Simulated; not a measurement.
# IrHf2, r2SCANh: a self-consistent calculation at fixed positions

Program: an electronic-structure code (development build), plane waves with its own PAW datasets. The cell is a known structure type with other elements put in, at an estimated volume. It was generated, and needn't be a real material.

## Input

Lengths are in Å, energies in eV and positions fractional. Keys for the starting density, mixing and convergence are left out.

```yaml
crystal:
  lattice:
    - [0.0, 2.980789, 2.980789]
    - [2.980789, 0.0, 2.980789]
    - [2.980789, 2.980789, 0.0]
  atoms:
    - { symbol: Ir, position: [0.0, 0.0, 0.0] }
    - { symbol: Hf, position: [0.25, 0.25, 0.25] }
    - { symbol: Hf, position: [0.75, 0.75, 0.75] }
kpoints:
  mp_grid: { grid: [3, 3, 3], shift: [0, 0, 0] }
magnetization:
  spin_polarized: false
scf:
  occupations: { method: fermi_dirac, width: 0.0607 }
hamiltonian:
  pseudopotentials: { kind: paw }
  xc: r2scanh
basis:
  ecutwfc: 500
```

## Result

The hybrid ran on the mesh above. Its free energy and density were then corrected to a 5×5×5 mesh, by adding the change that an r2SCAN run showed between the two meshes.

- Free energy: -43410.2074 eV per cell, -14470.0691 eV per atom (its zero depends on the PAW datasets)
- Valence electrons: 69
- k-points at the start of the run: 4
- Spin: not polarised

Electrons near each atom are the smooth valence density's integral over a sphere (radii in Å: Ir 1.40, Hf 1.40). The spheres may overlap, only waves up to 11 Å⁻¹ are summed, and the values aren't ionic charges.

| Atom | Electrons |
|---|---|
| Ir 1 | 16.82 |
| Hf 2 | 24.51 |
| Hf 3 | 24.51 |

Long-wave Fourier components of the smooth valence density, as its integral over the cell times exp(-iG·r), in electrons:

| h k l | d, Å | Re | Im |
|---|---|---|---|
| 0 0 1 | 3.442 | 11.3 | 0.00 |
| 0 1 0 | 3.442 | 11.3 | 0.00 |
| 1 0 0 | 3.442 | 11.3 | 0.00 |
| 1 1 1 | 3.442 | 11.3 | 0.00 |
| 0 1 1 | 2.981 | -24.8 | 0.00 |
| 1 0 1 | 2.981 | -24.8 | 0.00 |
| 1 1 0 | 2.981 | -24.8 | 0.00 |
| 0 1 -1 | 2.108 | 32.0 | 0.00 |
| 1 0 -1 | 2.108 | 32.0 | 0.00 |
| 1 1 2 | 2.108 | 32.0 | 0.00 |
| 1 -1 0 | 2.108 | 32.0 | 0.00 |
| 1 2 1 | 2.108 | 32.0 | 0.00 |
| 2 1 1 | 2.108 | 32.0 | 0.00 |
| 0 1 2 | 1.798 | 4.41 | 0.00 |

This state isn't known to be the ground state.
